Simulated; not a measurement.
# Ge2Pb2Y2, a composed functional: a self-consistent calculation at fixed positions

Program: an electronic-structure code (development build), plane waves with its own PAW datasets. The cell is a known structure type with other elements put in, then strained and with its atoms displaced. It was generated, and needn't be a real material.

## Input

Lengths are in Å, energies in eV and positions fractional. Keys for the starting density, mixing and convergence are left out.

```yaml
crystal:
  lattice:
    - [2.388937, 3.896805, -0.092341]
    - [-2.159706, 3.764459, -0.123279]
    - [0.051273, -0.206311, 7.563148]
  atoms:
    - { symbol: Ge, position: [0.335605, 0.301314, 0.808245] }
    - { symbol: Ge, position: [0.657342, 0.681149, 0.322191] }
    - { symbol: Pb, position: [0.342236, 0.36784, 0.237733] }
    - { symbol: Pb, position: [0.697017, 0.654419, 0.772572] }
    - { symbol: "Y", position: [0.975842, 0.070994, 0.007823] }
    - { symbol: "Y", position: [0.983469, 0.018357, 0.53993] }
kpoints:
  mp_grid: { grid: [3, 3, 2], shift: [0, 0, 0] }
magnetization:
  spin_polarized: false
scf:
  occupations: { method: fermi_dirac }
hamiltonian:
  pseudopotentials: { kind: paw }
  xc:
    exchange: pbe
    correlation: pbe
    exx: { coeff: 0.428, omega: 0.262 }
basis:
  ecutwfc: 420
```

## Result

The hybrid ran on the mesh above. Its free energy and density were then corrected to a 5×5×3 mesh, by adding the change that a PBE run showed between the two meshes.

- Free energy: -40123.9171 eV per cell, -6687.3195 eV per atom (its zero depends on the PAW datasets)
- Valence electrons: 78
- k-points at the start of the run: 10
- Spin: not polarised

Electrons near each atom are the smooth valence density's integral over a sphere (radii in Å: Ge 1.40, Pb 1.40, Y 1.40). The spheres may overlap, only waves up to 11 Å⁻¹ are summed, and the values aren't ionic charges.

| Atom | Electrons |
|---|---|
| Ge 1 | 13.26 |
| Ge 2 | 13.11 |
| Pb 3 | 12.36 |
| Pb 4 | 12.49 |
| Y 5 | 8.96 |
| Y 6 | 8.87 |

Long-wave Fourier components of the smooth valence density, as its integral over the cell times exp(-iG·r), in electrons:

| h k l | d, Å | Re | Im |
|---|---|---|---|
| 0 0 1 | 7.554 | 1.97 | 2.28 |
| 1 0 0 | 4.011 | -6.56 | 2.58 |
| 1 1 0 | 3.821 | -7.87 | -1.50 |
| 0 1 0 | 3.806 | -7.09 | -3.32 |
| 0 0 2 | 3.777 | -20.5 | 13.2 |
| 1 0 -1 | 3.565 | -0.75 | -9.55 |
| 1 0 1 | 3.520 | 0.82 | -2.80 |
| 1 1 -1 | 3.489 | -0.74 | 7.80 |
| 0 1 -1 | 3.457 | -5.27 | -12.2 |
| 0 1 1 | 3.344 | 3.91 | -6.01 |
| 1 1 1 | 3.335 | -1.46 | 1.52 |
| 1 0 -2 | 2.771 | 24.4 | 11.6 |
| 1 1 -2 | 2.765 | 17.7 | 8.34 |
| 0 1 -2 | 2.738 | 24.4 | 6.39 |

This state isn't known to be the ground state.
